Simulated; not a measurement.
# Rb4Na2Cr2F12, a composed functional: a self-consistent calculation at fixed positions

Program: an electronic-structure code (development build), plane waves with its own PAW datasets. The cell is a slab in vacuum. It was generated, and needn't be a real material.

## Input

Lengths are in Å, energies in eV and positions fractional. Keys for the starting density, mixing and convergence are left out.

```yaml
crystal:
  lattice:
    - [10.602401, 0.0, 0.0]
    - [1.739587, 5.62721, 0.0]
    - [0.0, 0.0, 21.46225339]
  atoms:
    - { symbol: Rb, position: [0.029549, 0.422342, 0.45255802], spin: 0.0 }
    - { symbol: Rb, position: [0.499374, 0.669548, 0.57824392], spin: 0.0 }
    - { symbol: Rb, position: [0.298476, 0.786397, 0.39898404], spin: 0.0 }
    - { symbol: Rb, position: [0.746844, 0.036907, 0.52047641], spin: 0.0 }
    - { symbol: Na, position: [0.688401, 0.600177, 0.42472158], spin: 0.0 }
    - { symbol: Na, position: [0.123128, 0.871397, 0.54347612], spin: 0.0 }
    - { symbol: Cr, position: [0.379868, 0.226116, 0.48377619], spin: 3.0 }
    - { symbol: Cr, position: [0.863834, 0.478286, 0.60395585], spin: 3.0 }
    - { symbol: F, position: [0.05049, 0.909894, 0.45021081], spin: 0.0 }
    - { symbol: F, position: [0.466538, 0.212509, 0.56284509], spin: 0.0 }
    - { symbol: F, position: [0.521234, 0.414147, 0.45970995], spin: 0.0 }
    - { symbol: F, position: [0.99572, 0.626577, 0.57458472], spin: 0.0 }
    - { symbol: F, position: [0.311802, 0.261178, 0.40053581], spin: 0.0 }
    - { symbol: F, position: [0.791673, 0.553426, 0.51673395], spin: 0.0 }
    - { symbol: F, position: [0.820328, 0.803099, 0.40447321], spin: 0.0 }
    - { symbol: F, position: [0.261769, 0.088345, 0.51499862], spin: 0.0 }
    - { symbol: F, position: [0.822309, 0.273171, 0.39604416], spin: 0.0 }
    - { symbol: F, position: [0.264234, 0.538177, 0.52082219], spin: 0.0 }
    - { symbol: F, position: [0.507543, 0.950323, 0.45900984], spin: 0.0 }
    - { symbol: F, position: [0.97984, 0.19295, 0.57126631], spin: 0.0 }
kpoints:
  mp_grid: { grid: [2, 3, 1], shift: [0.5, 0.0, 0.0] }
magnetization:
  spin_polarized: true
scf:
  occupations: { method: fermi_dirac }
hamiltonian:
  pseudopotentials: { kind: paw }
  xc:
    exchange: { pbe: { weight: 1.0, kappa: 1.271, mu: 0.2797 } }
    correlation: lda
efield:
  axis: 3
  dipole_correction: true
  amplitude: -0.091
basis:
  ecutwfc: 420
```

## Result

- Free energy: -33193.7790 eV per cell, -1659.6890 eV per atom (its zero depends on the PAW datasets)
- Energy extrapolated to zero smearing: -33193.5972 eV per cell
- Valence electrons: 166
- k-points at the start of the run: 3
- Spin: collinear
- Total spin moment of the cell: about 6.0 μB

Electrons near each atom are the smooth valence density's integral over a sphere (radii in Å: Rb 1.40, Na 1.40, Cr 1.40, F 0.96). The spheres may overlap, only waves up to 11 Å⁻¹ are summed, and the values aren't ionic charges. The spin moments are the program's own, from other spheres that don't overlap.

| Atom | Electrons | Spin moment, μB |
|---|---|---|
| Rb 1 | 7.49 | 0.00 |
| Rb 2 | 7.45 | 0.01 |
| Rb 3 | 7.46 | 0.00 |
| Rb 4 | 7.47 | 0.00 |
| Na 5 | 8.45 | 0.00 |
| Na 6 | 8.53 | 0.00 |
| Cr 7 | 14.11 | 2.06 |
| Cr 8 | 13.27 | 2.84 |
| F 9 | 6.67 | -0.12 |
| F 10 | 6.74 | 0.01 |
| F 11 | 6.70 | -0.01 |
| F 12 | 6.71 | 0.04 |
| F 13 | 6.71 | 0.02 |
| F 14 | 6.72 | 0.02 |
| F 15 | 6.58 | -0.30 |
| F 16 | 6.77 | 0.03 |
| F 17 | 6.56 | -0.35 |
| F 18 | 6.73 | 0.00 |
| F 19 | 6.75 | 0.03 |
| F 20 | 6.73 | 0.03 |

Long-wave Fourier components of the smooth valence density, as the integral over the cell of the density times exp(-iG·r), in electrons:

| h k l | d, Å | Re | Im |
|---|---|---|---|
| 0 0 1 | 21.462 | -150 | -4.20 |
| 0 0 2 | 10.731 | 109 | 6.29 |
| 1 0 0 | 10.129 | 3.40 | -0.49 |
| 1 0 1 | 9.160 | -4.66 | 10.3 |
| 1 0 -1 | 9.160 | 1.86 | -4.78 |
| 1 0 2 | 7.366 | 0.44 | -21.4 |
| 1 0 -2 | 7.366 | -7.92 | 4.36 |
| 0 0 3 | 7.154 | -56.5 | -5.12 |
| 1 0 3 | 5.844 | 7.90 | 30.1 |
| 1 0 -3 | 5.844 | 11.8 | 0.35 |
| 1 1 0 | 5.683 | -14.8 | -8.02 |
| 0 1 0 | 5.627 | -13.0 | -7.78 |
| 1 1 1 | 5.494 | 17.5 | 3.47 |
| 1 1 -1 | 5.494 | 9.93 | 6.22 |

This state isn't known to be the ground state.
